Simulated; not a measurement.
# Zr2, PBE: a self-consistent calculation at fixed positions

Program: an electronic-structure code (development build), plane waves with its own PAW datasets. The cell is a known structure type with other elements put in, then strained and with its atoms displaced. It was generated, and needn't be a real material.

## Input

Lengths are in Å, energies in eV and positions fractional. Keys for the starting density, mixing and convergence are left out.

```yaml
crystal:
  lattice:
    - [1.540699, 2.637381, 0.010779]
    - [-1.519983, 2.62542, 0.010492]
    - [0.000454, 0.019406, 4.775]
  atoms:
    - { symbol: Zr, position: [0.337406, 0.354232, 0.252301] }
    - { symbol: Zr, position: [0.607869, 0.715824, 0.755588] }
kpoints:
  mp_grid: { grid: [7, 7, 4], shift: [0.0, 0.0, 0.5] }
magnetization:
  spin_polarized: false
scf:
  occupations: { method: fermi_dirac }
  lower_state_search: "off"
hamiltonian:
  pseudopotentials: { kind: paw }
  xc: pbe
basis:
  ecutwfc: 420
```

## Result

- Free energy: -8367.0904 eV per cell, -4183.5452 eV per atom (its zero depends on the PAW datasets)
- Energy extrapolated to zero smearing: -8367.0572 eV per cell
- Valence electrons: 24
- k-points at the start of the run: 98
- Spin: not polarised

Electrons near each atom are the smooth valence density's integral over a sphere (radii in Å: Zr 1.40). The spheres may overlap, only waves up to 11 Å⁻¹ are summed, and the values aren't ionic charges.

| Atom | Electrons |
|---|---|
| Zr 1 | 10.40 |
| Zr 2 | 10.40 |

Long-wave Fourier components of the smooth valence density, as its integral over the cell times exp(-iG·r), in electrons:

| h k l | d, Å | Re | Im |
|---|---|---|---|
| 0 0 1 | 4.775 | 0.19 | 0.00 |
| 1 0 0 | 2.655 | -6.63 | -1.15 |
| 0 1 0 | 2.637 | -4.17 | 0.93 |
| 1 1 0 | 2.631 | -4.07 | 0.20 |
| 0 0 2 | 2.387 | -8.66 | 0.43 |
| 1 0 1 | 2.324 | -6.18 | -0.92 |
| 1 0 -1 | 2.316 | 5.98 | 1.19 |
| 1 1 1 | 2.312 | 7.44 | -0.54 |
| 0 1 1 | 2.312 | -7.24 | 1.81 |
| 0 1 -1 | 2.304 | 7.21 | -1.43 |
| 1 1 -1 | 2.297 | -7.44 | 0.17 |
| 1 0 2 | 1.779 | 3.18 | 0.39 |
| 1 1 2 | 1.775 | 2.09 | -0.20 |
| 0 1 2 | 1.773 | 1.94 | -0.54 |

This state isn't known to be the ground state.
